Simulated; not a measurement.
# SrF2, HSE06: a self-consistent calculation at fixed positions

Program: an electronic-structure code (development build), plane waves with its own PAW datasets. The cell matches entry 9009043 of the Crystallography Open Database, at 0.994 times its volume per atom.

## Input

Lengths are in Å, energies in eV and positions fractional. Keys for the starting density, mixing and convergence are left out.

```yaml
crystal:
  lattice:
    - [0.0, 2.894056, 2.894056]
    - [2.894056, 0.0, 2.894056]
    - [2.894056, 2.894056, 0.0]
  atoms:
    - { symbol: Sr, position: [0.0, 0.0, 0.0] }
    - { symbol: F, position: [0.25, 0.25, 0.25] }
    - { symbol: F, position: [0.75, 0.75, 0.75] }
kpoints:
  mp_grid: { grid: [3, 3, 3], shift: [0, 0, 0] }
magnetization:
  spin_polarized: false
scf:
  occupations: { method: fermi_dirac }
hamiltonian:
  pseudopotentials: { kind: paw }
  xc: hse06
basis:
  ecutwfc: 420
```

## Result

The hybrid ran on the mesh above. Its free energy and density were then corrected to a 5×5×5 mesh, by adding the change that a PBE run showed between the two meshes.

- Free energy: -5169.5195 eV per cell, -1723.1732 eV per atom (its zero depends on the PAW datasets)
- Valence electrons: 24
- k-points at the start of the run: 4
- Spin: not polarised

Electrons near each atom are the smooth valence density's integral over a sphere (radii in Å: Sr 1.40, F 0.96). The spheres may overlap, only waves up to 11 Å⁻¹ are summed, and the values aren't ionic charges.

| Atom | Electrons |
|---|---|
| Sr 1 | 8.04 |
| F 2 | 6.77 |
| F 3 | 6.77 |

Long-wave Fourier components of the smooth valence density, as its integral over the cell times exp(-iG·r), in electrons:

| h k l | d, Å | Re | Im |
|---|---|---|---|
| 0 0 1 | 3.342 | 5.29 | 0.00 |
| 0 1 0 | 3.342 | 5.29 | 0.00 |
| 1 0 0 | 3.342 | 5.29 | 0.00 |
| 1 1 1 | 3.342 | 5.29 | 0.00 |
| 0 1 1 | 2.894 | -6.50 | 0.00 |
| 1 0 1 | 2.894 | -6.50 | 0.00 |
| 1 1 0 | 2.894 | -6.50 | 0.00 |
| 0 1 -1 | 2.046 | 10.7 | 0.00 |
| 1 0 -1 | 2.046 | 10.7 | 0.00 |
| 1 1 2 | 2.046 | 10.7 | 0.00 |
| 1 2 1 | 2.046 | 10.7 | 0.00 |
| 1 -1 0 | 2.046 | 10.7 | 0.00 |
| 2 1 1 | 2.046 | 10.7 | 0.00 |
| 0 1 2 | 1.745 | 1.54 | 0.00 |

This state isn't known to be the ground state.
